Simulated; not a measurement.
# FYb2, a composed functional: a self-consistent calculation at fixed positions

Program: an electronic-structure code (development build), plane waves with its own PAW datasets. The system is an isolated atom, molecule or cluster in a periodic box.

## Input

Lengths are in Å, energies in eV and positions fractional. Keys for the starting density, mixing and convergence are left out.

```yaml
crystal:
  lattice:
    - [14.770396, 0.0, 0.0]
    - [0.0, 14.770396, 0.0]
    - [0.0, 0.0, 14.770396]
  atoms:
    - { symbol: F, position: [0.5, 0.5, 0.5] }
    - { symbol: Yb, position: [0.378101198, 0.530735899, 0.575225596] }
    - { symbol: Yb, position: [0.621898802, 0.530735899, 0.424774404] }
kpoints:
  mp_grid: { grid: [1, 1, 1], shift: [0, 0, 0] }
magnetization:
  spin_polarized: false
scf:
  occupations: { method: gaussian, width: 0.0571 }
hamiltonian:
  pseudopotentials: { kind: paw }
  xc:
    exchange: hjs_pbesol
    correlation: pbesol
    exx: { coeff: 0.192, omega: 0.249 }
basis:
  ecutwfc: 420
```

## Result

- Free energy: -28199.4525 eV per cell, -9399.8175 eV per atom (its zero depends on the PAW datasets)
- Valence electrons: 55
- k-points at the start of the run: 1
- Spin: not polarised

Electrons near each atom are the smooth valence density's integral over a sphere (radii in Å: F 0.96, Yb 1.40). The spheres may overlap, only waves up to 11 Å⁻¹ are summed, and the values aren't ionic charges.

| Atom | Electrons |
|---|---|
| F 1 | 6.75 |
| Yb 2 | 22.06 |
| Yb 3 | 22.06 |

Long-wave Fourier components of the smooth valence density, as its integral over the cell times exp(-iG·r), in electrons:

| h k l | d, Å | Re | Im |
|---|---|---|---|
| 0 0 1 | 14.770 | -48.7 | 0.00 |
| 0 1 0 | 14.770 | -53.0 | 9.02 |
| 1 0 0 | 14.770 | -40.8 | 0.00 |
| 0 1 1 | 10.444 | 47.0 | -7.85 |
| 0 1 -1 | 10.444 | 47.0 | -7.85 |
| 1 0 1 | 10.444 | 50.8 | 0.00 |
| 1 0 -1 | 10.444 | 21.9 | 0.00 |
| 1 1 0 | 10.444 | 39.4 | -6.36 |
| 1 -1 0 | 10.444 | 39.4 | 6.36 |
| 1 1 1 | 8.528 | -49.1 | 8.26 |
| 1 1 -1 | 8.528 | -21.3 | 2.83 |
| 1 -1 1 | 8.528 | -49.1 | -8.26 |
| 1 -1 -1 | 8.528 | -21.3 | -2.83 |
| 0 0 2 | 7.385 | 32.6 | 0.00 |

This state isn't known to be the ground state.
